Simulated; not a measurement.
# O6Cr2Ba2, r2SCAN +U: a self-consistent calculation at fixed positions

Program: an electronic-structure code (development build), plane waves with its own PAW datasets. The cell is a known structure type with other elements put in, then strained and with its atoms displaced. It was generated, and needn't be a real material.

## Input

Lengths are in Å, energies in eV and positions fractional. Keys for the starting density, mixing and convergence are left out.

```yaml
crystal:
  lattice:
    - [-3.006039, 3.010284, 3.984646]
    - [3.008187, -3.013939, 3.989024]
    - [2.998751, 3.006651, -3.987404]
  atoms:
    - { symbol: O, position: [0.748907, 0.2503, 0.501836] }
    - { symbol: O, position: [0.25238, 0.74856, 0.498632] }
    - { symbol: Cr, position: [0.502783, 0.005652, 0.505426] }
    - { symbol: Cr, position: [0.997939, 0.494758, 0.494273] }
    - { symbol: Ba, position: [0.248605, 0.244456, 0.996736] }
    - { symbol: Ba, position: [0.756454, 0.75408, 0.999312] }
    - { symbol: O, position: [0.726691, 0.226221, 0.960016] }
    - { symbol: O, position: [0.233892, 0.262082, 0.50127] }
    - { symbol: O, position: [0.264502, 0.761259, 0.028471] }
    - { symbol: O, position: [0.762494, 0.727321, 0.495539] }
kpoints:
  mp_grid: { grid: [4, 4, 4], shift: [0.5, 0.0, 0.0] }
magnetization:
  spin_polarized: true
  magnetic_field: -3.25
scf:
  occupations: { method: fermi_dirac }
hamiltonian:
  pseudopotentials: { kind: paw }
  xc: r2scan
  hubbard:
    projectors: all-electron-ortho-atomic
    sites: [{ species: Cr, l: d, u: 2.97, j: 0.49 }]
basis:
  ecutwfc: 500
```

## Result

- Free energy: -22110.8127 eV per cell, -2211.0813 eV per atom (its zero depends on the PAW datasets)
- Energy extrapolated to zero smearing: -22110.6968 eV per cell
- Valence electrons: 84
- k-points at the start of the run: 32
- Spin: collinear
- Total spin moment of the cell: about -4.0 μB

Electrons near each atom are the smooth valence density's integral over a sphere (radii in Å: O 0.95, Cr 1.40, Ba 1.40). The spheres may overlap, only waves up to 11 Å⁻¹ are summed, and the values aren't ionic charges. The spin moments are the program's own, from other spheres that don't overlap.

| Atom | Electrons | Spin moment, μB |
|---|---|---|
| O 1 | 5.65 | 0.21 |
| O 2 | 5.64 | 0.24 |
| Cr 3 | 13.53 | -2.17 |
| Cr 4 | 13.43 | -2.29 |
| Ba 5 | 7.35 | 0.00 |
| Ba 6 | 7.35 | 0.00 |
| O 7 | 5.64 | 0.17 |
| O 8 | 5.62 | 0.18 |
| O 9 | 5.60 | 0.24 |
| O 10 | 5.61 | 0.22 |

Long-wave Fourier components of the smooth valence density, as the integral over the cell of the density times exp(-iG·r), in electrons:

| h k l | d, Å | Re | Im |
|---|---|---|---|
| 0 1 -1 | 4.805 | 0.08 | 0.00 |
| 1 0 0 | 4.801 | -0.13 | 0.31 |
| 0 1 0 | 4.799 | 0.32 | -0.77 |
| 1 0 -1 | 4.797 | 0.31 | 0.44 |
| 1 -1 0 | 4.256 | -21.5 | -0.23 |
| 0 0 1 | 4.246 | -21.5 | 0.41 |
| 1 1 -1 | 3.987 | 21.3 | 0.82 |
| 1 -1 1 | 3.009 | 16.5 | -0.26 |
| 1 -1 -1 | 3.003 | 16.5 | 0.40 |
| 0 2 -1 | 2.911 | -15.7 | 0.28 |
| 2 0 -1 | 2.908 | -15.7 | 0.26 |
| 1 1 -2 | 2.907 | -15.7 | 0.08 |
| 1 1 0 | 2.906 | -15.7 | 0.33 |
| 1 -2 1 | 2.552 | 3.29 | 0.16 |

This state isn't known to be the ground state.
